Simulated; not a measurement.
# Cs3Cl6Sc, r2SCAN: a self-consistent calculation at fixed positions

Program: an electronic-structure code (development build), plane waves with its own PAW datasets. The cell is a slab in vacuum. It was generated, and needn't be a real material.

## Input

Lengths are in Å, energies in eV and positions fractional. Keys for the starting density, mixing and convergence are left out.

```yaml
crystal:
  lattice:
    - [7.860015, 0.0, 0.0]
    - [-0.125991, -7.72466, 0.0]
    - [0.0, 0.0, 20.20691096]
  atoms:
    - { symbol: Cs, position: [0.384878, 0.11939, 0.42473907] }
    - { symbol: Cs, position: [0.882496, 0.627639, 0.42064816] }
    - { symbol: Cs, position: [0.864563, 0.131763, 0.55924279] }
    - { symbol: Cl, position: [0.162045, 0.401937, 0.57135317] }
    - { symbol: Cl, position: [0.136834, 0.894575, 0.56098022] }
    - { symbol: Cl, position: [0.614051, 0.848276, 0.55911209] }
    - { symbol: Cl, position: [0.600038, 0.402242, 0.57541494] }
    - { symbol: Cl, position: [0.384781, 0.613059, 0.43243221] }
    - { symbol: Cl, position: [0.883695, 0.124342, 0.42585878] }
    - { symbol: Sc, position: [0.39021, 0.618926, 0.57935184] }
kpoints:
  mp_grid: { grid: [3, 3, 1], shift: [0.5, 0.5, 0.0] }
magnetization:
  spin_polarized: false
scf:
  occupations: { method: fermi_dirac, width: 0.0545 }
  lower_state_search: "off"
hamiltonian:
  pseudopotentials: { kind: paw }
  xc: r2scan
efield:
  axis: 3
  dipole_correction: true
basis:
  ecutwfc: 500
```

## Result

- Free energy: -25718.9789 eV per cell, -2571.8979 eV per atom (its zero depends on the PAW datasets)
- Energy extrapolated to zero smearing: -25718.9789 eV per cell
- Valence electrons: 80
- k-points at the start of the run: 5
- Spin: not polarised

Electrons near each atom are the smooth valence density's integral over a sphere (radii in Å: Cs 1.40, Cl 1.28, Sc 1.40). The spheres may overlap, only waves up to 11 Å⁻¹ are summed, and the values aren't ionic charges.

| Atom | Electrons |
|---|---|
| Cs 1 | 6.66 |
| Cs 2 | 6.66 |
| Cs 3 | 6.82 |
| Cl 4 | 6.24 |
| Cl 5 | 6.21 |
| Cl 6 | 6.25 |
| Cl 7 | 6.26 |
| Cl 8 | 6.17 |
| Cl 9 | 6.25 |
| Sc 10 | 9.30 |

Long-wave Fourier components of the smooth valence density, as the integral over the cell of the density times exp(-iG·r), in electrons:

| h k l | d, Å | Re | Im |
|---|---|---|---|
| 0 0 1 | 20.207 | -70.9 | 5.55 |
| 0 0 2 | 10.104 | 46.8 | -10.2 |
| 1 0 0 | 7.859 | -4.94 | -2.75 |
| 0 1 0 | 7.725 | -3.61 | 2.70 |
| 1 0 1 | 7.324 | 6.42 | -0.60 |
| 1 0 -1 | 7.324 | 2.17 | 5.42 |
| 0 1 1 | 7.215 | 1.46 | -5.44 |
| 0 1 -1 | 7.215 | 3.97 | 0.40 |
| 0 0 3 | 6.736 | -16.0 | 13.2 |
| 1 0 2 | 6.203 | -6.04 | 3.48 |
| 1 0 -2 | 6.203 | 0.94 | -6.38 |
| 0 1 2 | 6.137 | 1.92 | 6.65 |
| 0 1 -2 | 6.137 | -2.68 | -2.71 |
| 1 -1 0 | 5.554 | 4.03 | 14.6 |

This state isn't known to be the ground state.
